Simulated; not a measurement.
# Co3Sn3, PBE: a self-consistent calculation at fixed positions

Program: an electronic-structure code (development build), plane waves with its own PAW datasets. The cell is a known structure type with other elements put in, at an estimated volume. It was generated, and needn't be a real material.

## Input

Lengths are in Å, energies in eV and positions fractional. Keys for the starting density, mixing and convergence are left out.

```yaml
crystal:
  lattice:
    - [5.057409, 0.0, 0.0]
    - [0.0, 3.110747, 0.0]
    - [-1.895736, 0.0, 7.33027]
  atoms:
    - { symbol: Co, position: [0.263, 0.5, 0.336] }
    - { symbol: Co, position: [0.737, 0.5, 0.664] }
    - { symbol: Sn, position: [0.234, 0.0, 0.66] }
    - { symbol: Sn, position: [0.766, 0.0, 0.34] }
    - { symbol: Co, position: [0.5, 0.5, 0.0] }
    - { symbol: Sn, position: [0.0, 0.0, 0.0] }
kpoints:
  mp_grid: { grid: [4, 6, 3], shift: [0.0, 0.0, 0.0] }
magnetization:
  spin_polarized: false
scf:
  occupations: { method: gaussian, width: 0.0214 }
  lower_state_search: "off"
hamiltonian:
  pseudopotentials: { kind: paw }
  xc: pbe
basis:
  ecutwfc: 420
```

## Result

- Free energy: -33448.0221 eV per cell, -5574.6704 eV per atom (its zero depends on the PAW datasets)
- Energy extrapolated to zero smearing: -33448.0209 eV per cell
- Valence electrons: 93
- k-points at the start of the run: 28
- Spin: not polarised

Electrons near each atom are the smooth valence density's integral over a sphere (radii in Å: Co 1.39, Sn 1.40). The spheres may overlap, only waves up to 11 Å⁻¹ are summed, and the values aren't ionic charges.

| Atom | Electrons |
|---|---|
| Co 1 | 16.23 |
| Co 2 | 16.23 |
| Sn 3 | 12.17 |
| Sn 4 | 12.17 |
| Co 5 | 16.21 |
| Sn 6 | 12.15 |

Long-wave Fourier components of the smooth valence density, as its integral over the cell times exp(-iG·r), in electrons:

| h k l | d, Å | Re | Im |
|---|---|---|---|
| 0 0 1 | 7.330 | -1.36 | 0.00 |
| 1 0 0 | 4.896 | -4.24 | 0.00 |
| 1 0 -1 | 4.644 | 3.28 | 0.00 |
| 1 0 1 | 3.669 | -11.9 | 0.00 |
| 0 0 2 | 3.665 | 2.22 | 0.00 |
| 1 0 -2 | 3.366 | -11.5 | 0.00 |
| 0 1 0 | 3.111 | -13.4 | 0.00 |
| 0 1 1 | 2.864 | -0.20 | 0.00 |
| 0 1 -1 | 2.864 | -0.20 | 0.00 |
| 1 0 2 | 2.635 | 3.38 | 0.00 |
| 1 1 0 | 2.626 | 22.2 | 0.00 |
| 1 -1 0 | 2.626 | 22.2 | 0.00 |
| 1 1 -1 | 2.584 | -14.7 | 0.00 |
| 1 -1 -1 | 2.584 | -14.7 | 0.00 |

This state isn't known to be the ground state.
